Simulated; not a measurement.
# Ni2Bi4, a composed functional: a self-consistent calculation at fixed positions

Program: an electronic-structure code (development build), plane waves with its own PAW datasets. The cell is strained, with displaced atoms. It was generated, and needn't be a real material.

## Input

Lengths are in Å, energies in eV and positions fractional. Keys for the starting density, mixing and convergence are left out.

```yaml
crystal:
  lattice:
    - [-0.02198, 4.139992, -0.031337]
    - [6.369239, -2.104824, 0.01888]
    - [1.040618, 0.036248, -5.461224]
  atoms:
    - { symbol: Ni, position: [0.302142, 0.480983, 0.706245] }
    - { symbol: Ni, position: [0.772152, 0.528344, 0.319625] }
    - { symbol: Bi, position: [0.387395, 0.837031, 0.310652] }
    - { symbol: Bi, position: [0.545726, 0.180991, 0.675132] }
    - { symbol: Bi, position: [0.185199, 0.331587, 0.172972] }
    - { symbol: Bi, position: [0.849411, 0.628409, 0.793432] }
kpoints:
  mp_grid: { grid: [3, 2, 2], shift: [0, 0, 0] }
magnetization:
  spin_polarized: false
scf:
  occupations: { method: fermi_dirac }
hamiltonian:
  pseudopotentials: { kind: paw }
  xc:
    exchange: pbe
    correlation: pbe
    exx: [{ coeff: 0.258, omega: 0.452 }, { coeff: 0.042 }]
basis:
  ecutwfc: 420
```

## Result

The hybrid ran on the mesh above. Its free energy and density were then corrected to a 5×3×4 mesh, by adding the change that a PBE run showed between the two meshes.

- Free energy: -61273.6468 eV per cell, -10212.2745 eV per atom (its zero depends on the PAW datasets)
- Valence electrons: 96
- k-points at the start of the run: 8
- Spin: not polarised

Electrons near each atom are the smooth valence density's integral over a sphere (radii in Å: Ni 1.38, Bi 1.40). The spheres may overlap, only waves up to 11 Å⁻¹ are summed, and the values aren't ionic charges.

| Atom | Electrons |
|---|---|
| Ni 1 | 18.16 |
| Ni 2 | 17.76 |
| Bi 3 | 12.76 |
| Bi 4 | 12.86 |
| Bi 5 | 12.91 |
| Bi 6 | 13.06 |

Long-wave Fourier components of the smooth valence density, as its integral over the cell times exp(-iG·r), in electrons:

| h k l | d, Å | Re | Im |
|---|---|---|---|
| 0 1 0 | 6.246 | -36.2 | -1.58 |
| 0 0 1 | 5.461 | -12.5 | 1.43 |
| 0 1 1 | 4.554 | 7.93 | -6.70 |
| 1 -1 0 | 3.945 | -1.03 | -7.74 |
| 1 0 0 | 3.914 | -10.1 | -4.04 |
| 0 1 -1 | 3.777 | -2.88 | 2.52 |
| 1 0 1 | 3.297 | 14.3 | -8.89 |
| 1 -1 -1 | 3.268 | 9.44 | 0.53 |
| 1 -1 1 | 3.133 | 2.93 | 10.0 |
| 0 2 0 | 3.123 | 13.0 | -1.72 |
| 1 0 -1 | 3.077 | 3.69 | 2.52 |
| 0 2 1 | 2.960 | 10.3 | 5.49 |
| 1 -2 0 | 2.956 | -23.0 | 7.60 |
| 1 1 0 | 2.916 | -16.4 | 0.20 |

This state isn't known to be the ground state.
